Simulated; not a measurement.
# Y2F2O2, LDA: a self-consistent calculation at fixed positions

Program: an electronic-structure code (development build), plane waves with its own PAW datasets. The cell is strained, with displaced atoms. It was generated, and needn't be a real material.

## Input

Lengths are in Å, energies in eV and positions fractional. Keys for the starting density, mixing and convergence are left out.

```yaml
crystal:
  lattice:
    - [3.770059, -0.001654, 0.001276]
    - [-1.886462, 3.271165, -0.002094]
    - [-1.88339, 1.088153, 6.265602]
  atoms:
    - { symbol: "Y", position: [0.265977, 0.769306, 0.711811] }
    - { symbol: "Y", position: [0.770467, 0.249372, 0.27156] }
    - { symbol: F, position: [0.369488, 0.626495, 0.094922] }
    - { symbol: F, position: [0.649866, 0.380362, 0.88448] }
    - { symbol: O, position: [0.134104, 0.899575, 0.341729] }
    - { symbol: O, position: [0.899141, 0.130746, 0.656949] }
kpoints:
  mp_grid: { grid: [6, 6, 3], shift: [0.0, 0.5, 0.5] }
magnetization:
  spin_polarized: false
scf:
  occupations: { method: fermi_dirac }
  lower_state_search: "off"
hamiltonian:
  pseudopotentials: { kind: paw }
  xc: lda
basis:
  ecutwfc: 420
```

## Result

- Free energy: -10202.2207 eV per cell, -1700.3701 eV per atom (its zero depends on the PAW datasets)
- Energy extrapolated to zero smearing: -10202.2207 eV per cell
- Valence electrons: 48
- k-points at the start of the run: 54
- Spin: not polarised

Electrons near each atom are the smooth valence density's integral over a sphere (radii in Å: Y 1.40, F 0.96, O 0.95). The spheres may overlap, only waves up to 11 Å⁻¹ are summed, and the values aren't ionic charges.

| Atom | Electrons |
|---|---|
| Y 1 | 9.09 |
| Y 2 | 9.01 |
| F 3 | 6.72 |
| F 4 | 6.72 |
| O 5 | 5.73 |
| O 6 | 5.73 |

Long-wave Fourier components of the smooth valence density, as its integral over the cell times exp(-iG·r), in electrons:

| h k l | d, Å | Re | Im |
|---|---|---|---|
| 0 0 1 | 6.267 | 0.94 | 0.52 |
| 0 1 0 | 3.222 | -0.27 | -0.55 |
| 1 -1 -1 | 3.219 | 1.03 | 0.58 |
| 1 0 0 | 3.217 | 0.02 | -0.33 |
| 0 0 2 | 3.133 | -11.3 | -0.76 |
| 0 1 1 | 3.088 | -11.0 | -0.12 |
| 1 -1 0 | 3.087 | -10.8 | 0.63 |
| 1 0 -1 | 3.084 | -9.46 | 1.66 |
| 0 1 -1 | 2.686 | -9.45 | 0.70 |
| 1 0 1 | 2.682 | -9.19 | 0.21 |
| 1 -1 -2 | 2.682 | -9.38 | 0.43 |
| 1 -1 1 | 2.468 | 0.57 | 0.15 |
| 0 1 2 | 2.466 | 0.37 | 1.24 |
| 1 0 -2 | 2.465 | 1.45 | -0.91 |

This state isn't known to be the ground state.
